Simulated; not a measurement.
# NiO2H2, a composed functional: a self-consistent calculation at fixed positions

Program: an electronic-structure code (development build), plane waves with its own PAW datasets. The cell is strained, with displaced atoms. It was generated, and needn't be a real material.

## Input

Lengths are in Å, energies in eV and positions fractional. Keys for the starting density, mixing and convergence are left out.

```yaml
crystal:
  lattice:
    - [3.105841, -0.050081, 0.023867]
    - [-1.596292, 2.855606, -0.013449]
    - [0.035158, -0.002577, 4.660455]
  atoms:
    - { symbol: Ni, position: [0.996631, 0.9707, 0.989482], spin: 2.0 }
    - { symbol: O, position: [0.332646, 0.651783, 0.230127] }
    - { symbol: O, position: [0.686002, 0.353581, 0.761989] }
    - { symbol: H, position: [0.316335, 0.676819, 0.432555] }
    - { symbol: H, position: [0.656096, 0.325127, 0.540993] }
kpoints:
  mp_grid: { grid: [4, 4, 2], shift: [0, 0, 0] }
magnetization:
  spin_polarized: true
scf:
  occupations: { method: methfessel_paxton, width: 0.0129 }
hamiltonian:
  pseudopotentials: { kind: paw }
  xc: { preset: r2scan0, exx: 0.113 }
basis:
  ecutwfc: 500
```

## Result

The hybrid ran on the mesh above. Its free energy and density were then corrected to a 7×6×4 mesh, by adding the change that an r2SCAN run showed between the two meshes.

- Free energy: -7013.2665 eV per cell, -1402.6533 eV per atom (its zero depends on the PAW datasets)
- Valence electrons: 32
- k-points at the start of the run: 20
- Spin: collinear
- Total spin moment of the cell: about 2.0 μB

Electrons near each atom are the smooth valence density's integral over a sphere (radii in Å: Ni 1.38, O 0.95, H 0.66). The spheres may overlap, only waves up to 11 Å⁻¹ are summed, and the values aren't ionic charges. The spin moments are the program's own, from other spheres that don't overlap.

| Atom | Electrons | Spin moment, μB |
|---|---|---|
| Ni 1 | 17.25 | 1.73 |
| O 2 | 5.90 | 0.05 |
| O 3 | 5.83 | 0.06 |
| H 4 | 1.11 | 0.00 |
| H 5 | 0.89 | 0.00 |

Long-wave Fourier components of the smooth valence density, as its integral over the cell times exp(-iG·r), in electrons:

| h k l | d, Å | Re | Im |
|---|---|---|---|
| 0 0 1 | 4.660 | 15.3 | 0.94 |
| 0 1 0 | 2.829 | 7.28 | 2.50 |
| 1 -1 0 | 2.759 | 8.32 | -1.95 |
| 1 0 0 | 2.686 | 8.60 | 0.43 |
| 0 1 -1 | 2.419 | 5.47 | 1.67 |
| 0 1 1 | 2.418 | 17.9 | 3.07 |
| 1 -1 1 | 2.388 | 18.8 | -1.15 |
| 1 -1 -1 | 2.360 | 4.80 | -2.26 |
| 1 0 1 | 2.340 | 4.95 | 1.29 |
| 0 0 2 | 2.330 | 4.87 | 1.28 |
| 1 0 -1 | 2.315 | 18.4 | -1.04 |
| 0 1 -2 | 1.799 | 12.0 | 0.33 |
| 0 1 2 | 1.798 | 12.4 | 3.02 |
| 1 -1 2 | 1.792 | 12.2 | -0.41 |

This state isn't known to be the ground state.
